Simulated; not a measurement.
# Rh3Hf, r2SCAN +U with spin-orbit coupling: a self-consistent calculation at fixed positions

Program: an electronic-structure code (development build), plane waves with its own PAW datasets. The cell is a known structure type with other elements put in, then strained and with its atoms displaced. It was generated, and needn't be a real material.

## Input

Lengths are in Å, energies in eV and positions fractional. Keys for the starting density, mixing and convergence are left out.

```yaml
crystal:
  lattice:
    - [3.799363, -0.074826, 0.009296]
    - [-0.074826, 3.823779, -0.004012]
    - [0.009296, -0.004012, 3.812249]
  atoms:
    - { symbol: Rh, position: [0.006117, 0.506762, 0.506728] }
    - { symbol: Rh, position: [0.494844, 0.00541, 0.496046] }
    - { symbol: Rh, position: [0.502382, 0.505465, 0.996735] }
    - { symbol: Hf, position: [0.993238, 0.987548, 0.994985] }
kpoints:
  mp_grid: { grid: [5, 5, 5], shift: [0.0, 0.5, 0.5] }
magnetization:
  noncollinear: true
  spin_orbit: true
scf:
  occupations: { method: fermi_dirac, width: 0.0234 }
hamiltonian:
  pseudopotentials: { kind: paw_fr }
  xc: r2scan
  hubbard:
    projectors: all-electron-ortho-atomic
    sites: [{ species: Rh, l: d, u: 5.91, j: 0.8 }]
basis:
  ecutwfc: 500
```

## Result

- Free energy: -34925.3180 eV per cell, -8731.3295 eV per atom (its zero depends on the PAW datasets)
- Energy extrapolated to zero smearing: -34925.3167 eV per cell
- Valence electrons: 77
- k-points at the start of the run: 63
- Spin: spinor wavefunctions, with every site's spin moment under 0.01 μB

Electrons near each atom are the smooth valence density's integral over a sphere (radii in Å: Rh 1.40, Hf 1.40). The spheres may overlap, only waves up to 11 Å⁻¹ are summed, and the values aren't ionic charges.

| Atom | Electrons |
|---|---|
| Rh 1 | 16.79 |
| Rh 2 | 16.78 |
| Rh 3 | 16.79 |
| Hf 4 | 24.29 |

Eigenvalues of the Hubbard occupation matrices (spin and orbital together):

- Rh 1 4d: 0.75 0.75 0.77 0.77 0.86 0.86 0.91 0.91 0.94 0.94
- Rh 2 4d: 0.75 0.75 0.78 0.78 0.86 0.86 0.91 0.91 0.94 0.94
- Rh 3 4d: 0.75 0.75 0.78 0.78 0.86 0.86 0.91 0.91 0.94 0.94

Long-wave Fourier components of the smooth valence density, as its integral over the cell times exp(-iG·r), in electrons:

| h k l | d, Å | Re | Im |
|---|---|---|---|
| 0 1 0 | 3.822 | 7.06 | 2.12 |
| 0 0 1 | 3.812 | 7.11 | 1.11 |
| 1 0 0 | 3.797 | 7.07 | 0.14 |
| 1 -1 0 | 2.748 | 6.36 | -1.11 |
| 0 1 -1 | 2.702 | 6.31 | 1.88 |
| 1 0 1 | 2.697 | 6.26 | 2.50 |
| 0 1 1 | 2.696 | 6.16 | 1.17 |
| 1 0 -1 | 2.684 | 6.28 | 0.56 |
| 1 1 0 | 2.642 | 6.13 | 2.23 |
| 1 -1 1 | 2.234 | 37.2 | 0.67 |
| 1 -1 -1 | 2.224 | 37.0 | -0.23 |
| 1 1 1 | 2.174 | 35.7 | 1.04 |
| 1 1 -1 | 2.170 | 35.8 | 0.16 |
| 0 2 0 | 1.911 | 30.0 | 0.40 |

A later search on this cell and these settings reached a lower state, so the state above isn't the ground state.
